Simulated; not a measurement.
# LaAlO3, r2SCAN: a self-consistent calculation at fixed positions

Program: an electronic-structure code (development build), plane waves with its own PAW datasets. The cell matches entry 2206576 of the Crystallography Open Database, at 0.973 times its volume per atom.

## Input

Lengths are in Å, energies in eV and positions fractional. Keys for the starting density, mixing and convergence are left out.

```yaml
crystal:
  lattice:
    - [3.756297, 0.0, 0.0]
    - [0.0, 3.756297, 0.0]
    - [0.0, 0.0, 3.756297]
  atoms:
    - { symbol: La, position: [0.0, 0.0, 0.0] }
    - { symbol: Al, position: [0.5, 0.5, 0.5] }
    - { symbol: O, position: [0.0, 0.5, 0.5] }
    - { symbol: O, position: [0.5, 0.0, 0.5] }
    - { symbol: O, position: [0.5, 0.5, 0.0] }
kpoints:
  mp_grid: { grid: [5, 5, 5], shift: [0.5, 0.5, 0.5] }
magnetization:
  spin_polarized: false
scf:
  occupations: { method: gaussian, width: 0.2843 }
  lower_state_search: "off"
hamiltonian:
  pseudopotentials: { kind: paw }
  xc: r2scan
basis:
  ecutwfc: 500
```

## Result

- Free energy: -8521.0891 eV per cell, -1704.2178 eV per atom (its zero depends on the PAW datasets)
- Energy extrapolated to zero smearing: -8521.0891 eV per cell
- Valence electrons: 32
- k-points at the start of the run: 10
- Spin: not polarised

Electrons near each atom are the smooth valence density's integral over a sphere (radii in Å: La 1.40, Al 1.40, O 0.95). The spheres may overlap, only waves up to 11 Å⁻¹ are summed, and the values aren't ionic charges.

| Atom | Electrons |
|---|---|
| La 1 | 8.17 |
| Al 2 | 4.25 |
| O 3 | 5.87 |
| O 4 | 5.87 |
| O 5 | 5.87 |

Long-wave Fourier components of the smooth valence density, as its integral over the cell times exp(-iG·r), in electrons:

| h k l | d, Å | Re | Im |
|---|---|---|---|
| 0 0 1 | 3.756 | -0.55 | 0.00 |
| 0 1 0 | 3.756 | -0.55 | 0.00 |
| 1 0 0 | 3.756 | -0.55 | 0.00 |
| 0 1 1 | 2.656 | -0.78 | 0.00 |
| 0 1 -1 | 2.656 | -0.78 | 0.00 |
| 1 0 1 | 2.656 | -0.78 | 0.00 |
| 1 0 -1 | 2.656 | -0.78 | 0.00 |
| 1 1 0 | 2.656 | -0.78 | 0.00 |
| 1 -1 0 | 2.656 | -0.78 | 0.00 |
| 1 1 1 | 2.169 | 12.2 | 0.00 |
| 1 1 -1 | 2.169 | 12.2 | 0.00 |
| 1 -1 1 | 2.169 | 12.2 | 0.00 |
| 1 -1 -1 | 2.169 | 12.2 | 0.00 |
| 0 0 2 | 1.878 | 9.34 | 0.00 |

This state isn't known to be the ground state.
